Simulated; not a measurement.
# Be, PBE: a self-consistent calculation at fixed positions

Program: an electronic-structure code (development build), plane waves with its own PAW datasets. The system is an isolated atom, molecule or cluster in a periodic box.

## Input

Lengths are in Å, energies in eV and positions fractional. Keys for the starting density, mixing and convergence are left out.

```yaml
crystal:
  lattice:
    - [5.662159, 0.0, 0.0]
    - [0.0, 7.516552, 0.0]
    - [0.0, 0.0, 5.375989]
  atoms:
    - { symbol: Be, position: [0.430977, 0.850357, 0.382016] }
kpoints:
  mp_grid: { grid: [1, 1, 1], shift: [0.0, 0.0, 0.0] }
magnetization:
  spin_polarized: false
scf:
  occupations: { method: fermi_dirac }
  lower_state_search: "off"
hamiltonian:
  pseudopotentials: { kind: paw }
  xc: pbe
basis:
  ecutwfc: 420
```

## Result

- Free energy: -89.4253 eV per cell, -89.4253 eV per atom (its zero depends on the PAW datasets)
- Energy extrapolated to zero smearing: -89.4253 eV per cell
- Valence electrons: 2
- k-points at the start of the run: 1
- Spin: not polarised

Electrons near each atom are the smooth valence density's integral over a sphere (radii in Å: Be 1.31). The spheres may overlap, only waves up to 11 Å⁻¹ are summed, and the values aren't ionic charges.

| Atom | Electrons |
|---|---|
| Be 1 | 0.98 |

Long-wave Fourier components of the smooth valence density, as its integral over the cell times exp(-iG·r), in electrons:

| h k l | d, Å | Re | Im |
|---|---|---|---|
| 0 1 0 | 7.517 | 0.90 | 1.23 |
| 1 0 0 | 5.662 | -1.09 | -0.50 |
| 0 0 1 | 5.376 | -0.83 | -0.76 |
| 1 1 0 | 4.523 | -0.18 | -0.92 |
| 1 -1 0 | 4.523 | -0.82 | 0.45 |
| 0 1 1 | 4.373 | 0.10 | -0.87 |
| 0 1 -1 | 4.373 | -0.86 | -0.17 |
| 1 0 1 | 3.899 | 0.27 | 0.65 |
| 1 0 -1 | 3.899 | 0.67 | -0.21 |
| 0 2 0 | 3.758 | -0.22 | 0.68 |
| 1 1 1 | 3.461 | -0.29 | 0.47 |
| 1 1 -1 | 3.461 | 0.45 | 0.33 |
| 1 -1 1 | 3.461 | 0.54 | 0.13 |
| 1 -1 -1 | 3.461 | 0.18 | -0.53 |

This state isn't known to be the ground state.
